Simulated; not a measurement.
# TlNaBr6, PBE: a self-consistent calculation at fixed positions

Program: an electronic-structure code (development build), plane waves with its own PAW datasets. The cell is a known structure type with other elements put in, at an estimated volume. It was generated, and needn't be a real material.

## Input

Lengths are in Å, energies in eV and positions fractional. Keys for the starting density, mixing and convergence are left out.

```yaml
crystal:
  lattice:
    - [6.954679, 0.0, 0.0]
    - [-3.47734, 6.022933, 0.0]
    - [0.0, -4.015284, 6.427266]
  atoms:
    - { symbol: Tl, position: [0.0, 0.0, 0.0] }
    - { symbol: Na, position: [0.5, 0.0, 0.5] }
    - { symbol: Br, position: [0.399, 0.214, 0.24] }
    - { symbol: Br, position: [0.026, 0.425, 0.24] }
    - { symbol: Br, position: [0.815, 0.841, 0.24] }
    - { symbol: Br, position: [0.601, 0.786, 0.76] }
    - { symbol: Br, position: [0.974, 0.575, 0.76] }
    - { symbol: Br, position: [0.185, 0.159, 0.76] }
kpoints:
  mp_grid: { grid: [3, 4, 3], shift: [0.5, 0.0, 0.0] }
magnetization:
  spin_polarized: false
scf:
  occupations: { method: fermi_dirac }
  lower_state_search: "off"
hamiltonian:
  pseudopotentials: { kind: paw }
  xc: pbe
basis:
  ecutwfc: 420
```

## Result

- Free energy: -29632.0174 eV per cell, -3704.0022 eV per atom (its zero depends on the PAW datasets)
- Energy extrapolated to zero smearing: -29631.8119 eV per cell
- Valence electrons: 64
- k-points at the start of the run: 19
- Spin: not polarised

Electrons near each atom are the smooth valence density's integral over a sphere (radii in Å: Tl 1.40, Na 1.40, Br 1.40). The spheres may overlap, only waves up to 11 Å⁻¹ are summed, and the values aren't ionic charges.

| Atom | Electrons |
|---|---|
| Tl 1 | 11.47 |
| Na 2 | 8.10 |
| Br 3 | 6.00 |
| Br 4 | 6.00 |
| Br 5 | 6.00 |
| Br 6 | 6.00 |
| Br 7 | 6.00 |
| Br 8 | 6.00 |

Long-wave Fourier components of the smooth valence density, as its integral over the cell times exp(-iG·r), in electrons:

| h k l | d, Å | Re | Im |
|---|---|---|---|
| 0 0 1 | 6.427 | 5.10 | 0.00 |
| 0 1 -1 | 5.749 | 8.98 | 0.00 |
| 1 0 0 | 5.749 | 8.98 | 0.00 |
| 1 -1 0 | 5.749 | 8.98 | 0.00 |
| 0 1 0 | 5.108 | 16.4 | 0.00 |
| 1 0 -1 | 5.108 | 16.4 | 0.00 |
| 1 -1 1 | 5.108 | 16.4 | 0.00 |
| 1 -1 -1 | 3.764 | 16.9 | 0.00 |
| 0 1 -2 | 3.764 | 16.9 | 0.00 |
| 1 0 1 | 3.764 | 16.9 | 0.00 |
| 1 1 -1 | 3.477 | 5.33 | 0.00 |
| 1 -2 1 | 3.477 | 5.33 | 0.00 |
| 2 -1 0 | 3.477 | 5.33 | 0.00 |
| 1 0 -2 | 3.248 | -3.38 | 0.00 |

This state isn't known to be the ground state.
